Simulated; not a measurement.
# Cl4Os, r2SCAN with spin-orbit coupling: a self-consistent calculation at fixed positions

Program: an electronic-structure code (development build), plane waves with its own PAW datasets. The cell matches entry 4343760 of the Crystallography Open Database, at 1.015 times its volume per atom.

## Input

Lengths are in Å, energies in eV and positions fractional. Keys for the starting density, mixing and convergence are left out.

```yaml
crystal:
  lattice:
    - [3.984751, 4.184265, 0.0]
    - [3.984751, -4.184265, 0.0]
    - [0.0, 0.0, -3.578185]
  atoms:
    - { symbol: Cl, position: [0.1894, 0.8106, 0.5] }
    - { symbol: Cl, position: [0.8106, 0.1894, 0.5] }
    - { symbol: Os, position: [0.0, 0.0, 0.0] }
    - { symbol: Cl, position: [0.2852, 0.2852, 0.0] }
    - { symbol: Cl, position: [0.7148, 0.7148, 0.0] }
kpoints:
  mp_grid: { grid: [3, 3, 5], shift: [0.0, 0.0, 0.5] }
magnetization:
  noncollinear: true
  spin_orbit: true
scf:
  occupations: { method: fermi_dirac, width: 0.0633 }
hamiltonian:
  pseudopotentials: { kind: paw_fr }
  xc: r2scan
basis:
  ecutwfc: 500
```

## Result

- Free energy: -15708.4198 eV per cell, -3141.6840 eV per atom (its zero depends on the PAW datasets)
- Energy extrapolated to zero smearing: -15708.3912 eV per cell
- Valence electrons: 44
- k-points at the start of the run: 12
- Spin: spinor wavefunctions, with every site's spin moment under 0.01 μB

Electrons near each atom are the smooth valence density's integral over a sphere (radii in Å: Cl 1.28, Os 1.40). The spheres may overlap, only waves up to 11 Å⁻¹ are summed, and the values aren't ionic charges.

| Atom | Electrons |
|---|---|
| Cl 1 | 6.27 |
| Cl 2 | 6.27 |
| Os 3 | 14.85 |
| Cl 4 | 6.24 |
| Cl 5 | 6.24 |

Long-wave Fourier components of the smooth valence density, as its integral over the cell times exp(-iG·r), in electrons:

| h k l | d, Å | Re | Im |
|---|---|---|---|
| 0 1 0 | 5.771 | 15.1 | 0.00 |
| 1 0 0 | 5.771 | 15.1 | 0.00 |
| 1 -1 0 | 4.184 | 14.3 | 0.00 |
| 1 1 0 | 3.985 | 11.8 | 0.00 |
| 0 0 1 | 3.578 | 10.4 | 0.00 |
| 0 1 1 | 3.041 | 4.96 | 0.00 |
| 0 1 -1 | 3.041 | 4.96 | 0.00 |
| 1 0 1 | 3.041 | 4.96 | 0.00 |
| 1 0 -1 | 3.041 | 4.96 | 0.00 |
| 0 2 0 | 2.886 | -1.95 | 0.00 |
| 2 0 0 | 2.886 | -1.95 | 0.00 |
| 1 -1 1 | 2.719 | 18.3 | 0.00 |
| 1 -1 -1 | 2.719 | 18.3 | 0.00 |
| 1 1 1 | 2.662 | -3.06 | 0.00 |

A later search on this cell and these settings reached a lower state, so the state above isn't the ground state.
